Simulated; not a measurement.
# Ce3Au3In3, PBE +U: a self-consistent calculation at fixed positions

Program: an electronic-structure code (development build), plane waves with its own PAW datasets. The cell matches entry 1510084 of the Crystallography Open Database, at 0.964 times its volume per atom.

## Input

Lengths are in Å, energies in eV and positions fractional. Keys for the starting density, mixing and convergence are left out.

```yaml
crystal:
  lattice:
    - [7.60519652, 0.0, 0.0]
    - [-3.80259826, 6.58628988, 0.0]
    - [0.0, 0.0, 4.20469166]
  atoms:
    - { symbol: Ce, position: [0.585, 0.0, 0.5] }
    - { symbol: Ce, position: [0.415, 0.415, 0.5] }
    - { symbol: Ce, position: [0.0, 0.585, 0.5] }
    - { symbol: Au, position: [0.0, 0.0, 0.5] }
    - { symbol: Au, position: [0.3333, 0.6667, 0.0] }
    - { symbol: Au, position: [0.6667, 0.3333, 0.0] }
    - { symbol: In, position: [0.245, 0.0, 0.0] }
    - { symbol: In, position: [0.755, 0.755, 0.0] }
    - { symbol: In, position: [0.0, 0.245, 0.0] }
  symmetry: { detect: false, time_reversal: true }
kpoints:
  mp_grid: { grid: [3, 3, 4], shift: [0.0, 0.0, 0.0] }
magnetization:
  spin_polarized: true
scf:
  occupations: { method: fermi_dirac }
  lower_state_search: "off"
hamiltonian:
  pseudopotentials: { kind: paw }
  xc: pbe
  hubbard:
    projectors: all-electron-ortho-atomic
    sites: [{ species: Ce, l: f, u_eff: 5.1 }]
basis:
  ecutwfc: 420
```

## Result

- Free energy: -75972.2389 eV per cell, -8441.3599 eV per atom (its zero depends on the PAW datasets)
- Energy extrapolated to zero smearing: -75972.1494 eV per cell
- Valence electrons: 132
- k-points at the start of the run: 19
- Spin: collinear
- Total spin moment of the cell: about 3.6 μB

Electrons near each atom are the smooth valence density's integral over a sphere (radii in Å: Ce 1.40, Au 1.40, In 1.40). The spheres may overlap, only waves up to 11 Å⁻¹ are summed, and the values aren't ionic charges. The spin moments are the program's own, from other spheres that don't overlap.

| Atom | Electrons | Spin moment, μB |
|---|---|---|
| Ce 1 | 9.34 | 1.04 |
| Ce 2 | 9.34 | 1.04 |
| Ce 3 | 9.34 | 1.04 |
| Au 4 | 18.01 | 0.00 |
| Au 5 | 17.97 | 0.02 |
| Au 6 | 17.97 | 0.02 |
| In 7 | 11.60 | 0.00 |
| In 8 | 11.59 | 0.00 |
| In 9 | 11.60 | 0.00 |

Long-wave Fourier components of the smooth valence density, as its integral over the cell times exp(-iG·r), in electrons:

| h k l | d, Å | Re | Im |
|---|---|---|---|
| 1 0 0 | 6.586 | 5.21 | 0.00 |
| 1 -1 0 | 6.586 | 5.19 | 0.00 |
| 0 1 0 | 6.586 | 5.21 | 0.00 |
| 0 0 1 | 4.205 | 22.3 | 0.00 |
| 2 -1 0 | 3.803 | 25.4 | 5.47 |
| 1 1 0 | 3.803 | 25.4 | -5.47 |
| 1 -2 0 | 3.803 | 25.4 | -5.47 |
| 1 0 1 | 3.544 | -13.3 | 0.00 |
| 1 0 -1 | 3.544 | -13.3 | 0.00 |
| 1 -1 1 | 3.544 | -13.3 | 0.00 |
| 1 -1 -1 | 3.544 | -13.3 | 0.00 |
| 0 1 1 | 3.544 | -13.3 | 0.00 |
| 0 1 -1 | 3.544 | -13.3 | 0.00 |
| 2 0 0 | 3.293 | 2.14 | 0.00 |

This state isn't known to be the ground state. An open f shell has many self-consistent states, and a run often ends in a higher one.
